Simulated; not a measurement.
# C8K4Cu4, r2SCAN: a self-consistent calculation at fixed positions

Program: an electronic-structure code (development build), plane waves with its own PAW datasets. The cell is a slab in vacuum. It was generated, and needn't be a real material.

## Input

Lengths are in Å, energies in eV and positions fractional. Keys for the starting density, mixing and convergence are left out.

```yaml
crystal:
  lattice:
    - [4.915673, 0.0, 0.0]
    - [0.187396, 4.939338, 0.0]
    - [0.0, 0.0, 25.271208]
  atoms:
    - { symbol: C, position: [0.113807, 0.512144, 0.114519] }
    - { symbol: C, position: [0.074567, 0.524159, 0.417979] }
    - { symbol: C, position: [0.471881, 0.142282, 0.267968] }
    - { symbol: C, position: [0.430339, 0.147843, 0.573987] }
    - { symbol: C, position: [0.861313, 0.49782, 0.113328] }
    - { symbol: C, position: [0.824268, 0.526742, 0.418005] }
    - { symbol: C, position: [0.473511, 0.891796, 0.266385] }
    - { symbol: C, position: [0.426814, 0.914861, 0.573885] }
    - { symbol: K, position: [0.99718, 0.004756, 0.037992] }
    - { symbol: K, position: [0.950608, 0.010632, 0.346177] }
    - { symbol: K, position: [0.98488, 0.00967, 0.189903] }
    - { symbol: K, position: [0.93369, 0.02981, 0.497166] }
    - { symbol: Cu, position: [0.465408, 0.51234, 0.267267] }
    - { symbol: Cu, position: [0.441439, 0.521673, 0.573261] }
    - { symbol: Cu, position: [0.485572, 0.507043, 0.115237] }
    - { symbol: Cu, position: [0.454694, 0.51792, 0.418122] }
kpoints:
  mp_grid: { grid: [4, 4, 1], shift: [0.0, 0.0, 0.0] }
magnetization:
  spin_polarized: false
scf:
  occupations: { method: fermi_dirac }
  lower_state_search: "off"
hamiltonian:
  pseudopotentials: { kind: paw }
  xc: r2scan
basis:
  ecutwfc: 500
```

## Result

- Free energy: -34701.8018 eV per cell, -2168.8626 eV per atom (its zero depends on the PAW datasets)
- Energy extrapolated to zero smearing: -34701.7442 eV per cell
- Valence electrons: 144
- k-points at the start of the run: 10
- Spin: not polarised

Electrons near each atom are the smooth valence density's integral over a sphere (radii in Å: C 1.06, K 1.40, Cu 1.40). The spheres may overlap, only waves up to 11 Å⁻¹ are summed, and the values aren't ionic charges.

| Atom | Electrons |
|---|---|
| C 1 | 4.34 |
| C 2 | 4.35 |
| C 3 | 4.35 |
| C 4 | 4.55 |
| C 5 | 4.32 |
| C 6 | 4.39 |
| C 7 | 4.31 |
| C 8 | 4.48 |
| K 9 | 7.78 |
| K 10 | 7.79 |
| K 11 | 7.78 |
| K 12 | 7.78 |
| Cu 13 | 18.94 |
| Cu 14 | 18.75 |
| Cu 15 | 19.00 |
| Cu 16 | 18.98 |

Long-wave Fourier components of the smooth valence density, as its integral over the cell times exp(-iG·r), in electrons:

| h k l | d, Å | Re | Im |
|---|---|---|---|
| 0 0 1 | 25.271 | -32.4 | -63.5 |
| 0 0 2 | 12.636 | 13.8 | -20.7 |
| 0 0 3 | 8.424 | -13.2 | -1.66 |
| 0 0 4 | 6.318 | -13.5 | -21.9 |
| 0 0 5 | 5.054 | 3.82 | -3.00 |
| 0 1 0 | 4.939 | -44.1 | 3.71 |
| 1 0 0 | 4.912 | -42.7 | -12.7 |
| 0 1 1 | 4.848 | 14.6 | 18.5 |
| 0 1 -1 | 4.848 | 11.6 | -22.3 |
| 1 0 1 | 4.822 | 21.5 | 20.8 |
| 1 0 -1 | 4.822 | 23.1 | -6.86 |
| 0 1 2 | 4.600 | -5.67 | 9.46 |
| 0 1 -2 | 4.600 | -4.50 | -8.10 |
| 1 0 2 | 4.578 | 0.82 | 11.9 |

This state isn't known to be the ground state.
